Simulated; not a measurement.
# Zn2B8Os6, r2SCAN: a self-consistent calculation at fixed positions

Program: an electronic-structure code (development build), plane waves with its own PAW datasets. The cell is a known structure type with other elements put in, at an estimated volume. It was generated, and needn't be a real material.

## Input

Lengths are in Å, energies in eV and positions fractional. Keys for the starting density, mixing and convergence are left out.

```yaml
crystal:
  lattice:
    - [2.944867, 0.0, 0.0]
    - [1.472434, -5.994778, 0.0]
    - [0.0, 0.0, -9.865426]
  atoms:
    - { symbol: Zn, position: [0.5, 0.0, 0.0] }
    - { symbol: Zn, position: [0.5, 0.0, 0.5] }
    - { symbol: B, position: [0.156, 0.688, 0.891] }
    - { symbol: B, position: [0.844, 0.312, 0.391] }
    - { symbol: B, position: [0.844, 0.312, 0.109] }
    - { symbol: B, position: [0.156, 0.688, 0.609] }
    - { symbol: B, position: [0.377, 0.246, 0.75] }
    - { symbol: B, position: [0.623, 0.754, 0.25] }
    - { symbol: Os, position: [0.0149, 0.9702, 0.75] }
    - { symbol: Os, position: [0.9851, 0.0298, 0.25] }
    - { symbol: B, position: [0.655, 0.69, 0.75] }
    - { symbol: B, position: [0.345, 0.31, 0.25] }
    - { symbol: Os, position: [0.2002, 0.5996, 0.3927] }
    - { symbol: Os, position: [0.7998, 0.4004, 0.8927] }
    - { symbol: Os, position: [0.7998, 0.4004, 0.6073] }
    - { symbol: Os, position: [0.2002, 0.5996, 0.1073] }
kpoints:
  mp_grid: { grid: [6, 3, 2], shift: [0.0, 0.0, 0.5] }
magnetization:
  spin_polarized: false
scf:
  occupations: { method: gaussian, width: 0.1389 }
  lower_state_search: "off"
hamiltonian:
  pseudopotentials: { kind: paw }
  xc: r2scan
basis:
  ecutwfc: 500
```

## Result

- Free energy: -76290.3547 eV per cell, -4768.1472 eV per atom (its zero depends on the PAW datasets)
- Energy extrapolated to zero smearing: -76290.3253 eV per cell
- Valence electrons: 144
- k-points at the start of the run: 10
- Spin: not polarised

Electrons near each atom are the smooth valence density's integral over a sphere (radii in Å: Zn 1.40, B 1.15, Os 1.40). The spheres may overlap, only waves up to 11 Å⁻¹ are summed, and the values aren't ionic charges.

| Atom | Electrons |
|---|---|
| Zn 1 | 11.14 |
| Zn 2 | 11.14 |
| B 3 | 3.06 |
| B 4 | 3.06 |
| B 5 | 3.06 |
| B 6 | 3.06 |
| B 7 | 3.21 |
| B 8 | 3.21 |
| Os 9 | 15.28 |
| Os 10 | 15.28 |
| B 11 | 3.16 |
| B 12 | 3.16 |
| Os 13 | 15.24 |
| Os 14 | 15.24 |
| Os 15 | 15.24 |
| Os 16 | 15.24 |

Long-wave Fourier components of the smooth valence density, as its integral over the cell times exp(-iG·r), in electrons:

| h k l | d, Å | Re | Im |
|---|---|---|---|
| 0 1 0 | 5.995 | -1.34 | 0.00 |
| 0 1 1 | 5.123 | 9.13 | 0.00 |
| 0 1 -1 | 5.123 | -9.13 | 0.00 |
| 0 0 2 | 4.933 | -0.89 | 0.00 |
| 0 1 2 | 3.809 | -10.2 | 0.00 |
| 0 1 -2 | 3.809 | -10.2 | 0.00 |
| 0 2 0 | 2.997 | 36.8 | 0.00 |
| 0 1 3 | 2.883 | 17.2 | 0.00 |
| 0 1 -3 | 2.883 | -17.2 | 0.00 |
| 0 2 1 | 2.868 | -22.9 | 0.00 |
| 0 2 -1 | 2.868 | 22.9 | 0.00 |
| 1 0 0 | 2.860 | 11.1 | 0.00 |
| 1 1 0 | 2.860 | 11.1 | 0.00 |
| 1 0 1 | 2.747 | -15.9 | 0.00 |

This state isn't known to be the ground state.
